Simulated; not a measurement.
# Tm2Zn4, PBE: a self-consistent calculation at fixed positions

Program: an electronic-structure code (development build), plane waves with its own PAW datasets. The cell is a known structure type with other elements put in, at an estimated volume. It was generated, and needn't be a real material.

## Input

Lengths are in Å, energies in eV and positions fractional. Keys for the starting density, mixing and convergence are left out.

```yaml
crystal:
  lattice:
    - [0.0, 3.70412, 3.70412]
    - [3.70412, 0.0, 3.70412]
    - [3.70412, 3.70412, 0.0]
  atoms:
    - { symbol: Tm, position: [0.0, 0.0, 0.0] }
    - { symbol: Tm, position: [0.25, 0.25, 0.25] }
    - { symbol: Zn, position: [0.625, 0.625, 0.625] }
    - { symbol: Zn, position: [0.125, 0.625, 0.625] }
    - { symbol: Zn, position: [0.625, 0.625, 0.125] }
    - { symbol: Zn, position: [0.625, 0.125, 0.625] }
kpoints:
  mp_grid: { grid: [4, 4, 4], shift: [0.0, 0.0, 0.0] }
magnetization:
  spin_polarized: false
scf:
  occupations: { method: fermi_dirac }
  lower_state_search: "off"
hamiltonian:
  pseudopotentials: { kind: paw }
  xc: pbe
basis:
  ecutwfc: 420
```

## Result

- Free energy: -39100.6187 eV per cell, -6516.7698 eV per atom (its zero depends on the PAW datasets)
- Energy extrapolated to zero smearing: -39100.3054 eV per cell
- Valence electrons: 94
- k-points at the start of the run: 8
- Spin: not polarised

Electrons near each atom are the smooth valence density's integral over a sphere (radii in Å: Tm 1.40, Zn 1.40). The spheres may overlap, only waves up to 11 Å⁻¹ are summed, and the values aren't ionic charges.

| Atom | Electrons |
|---|---|
| Tm 1 | 21.07 |
| Tm 2 | 21.07 |
| Zn 3 | 11.50 |
| Zn 4 | 11.50 |
| Zn 5 | 11.50 |
| Zn 6 | 11.50 |

Long-wave Fourier components of the smooth valence density, as its integral over the cell times exp(-iG·r), in electrons:

| h k l | d, Å | Re | Im |
|---|---|---|---|
| 0 1 0 | 4.277 | 4.61 | -4.61 |
| 1 0 0 | 4.277 | 4.61 | -4.61 |
| 1 1 1 | 4.277 | 4.61 | 4.61 |
| 0 0 1 | 4.277 | 4.61 | -4.61 |
| 1 -1 0 | 2.619 | 28.9 | 0.00 |
| 0 1 -1 | 2.619 | 28.9 | 0.00 |
| 1 0 -1 | 2.619 | 28.9 | 0.00 |
| 1 2 1 | 2.619 | 28.9 | 0.00 |
| 2 1 1 | 2.619 | 28.9 | 0.00 |
| 1 1 2 | 2.619 | 28.9 | 0.00 |
| 0 2 1 | 2.234 | 22.7 | 22.7 |
| 2 0 1 | 2.234 | 22.7 | 22.7 |
| 1 1 -1 | 2.234 | 22.7 | -22.7 |
| 1 2 0 | 2.234 | 22.7 | 22.7 |

This state isn't known to be the ground state.
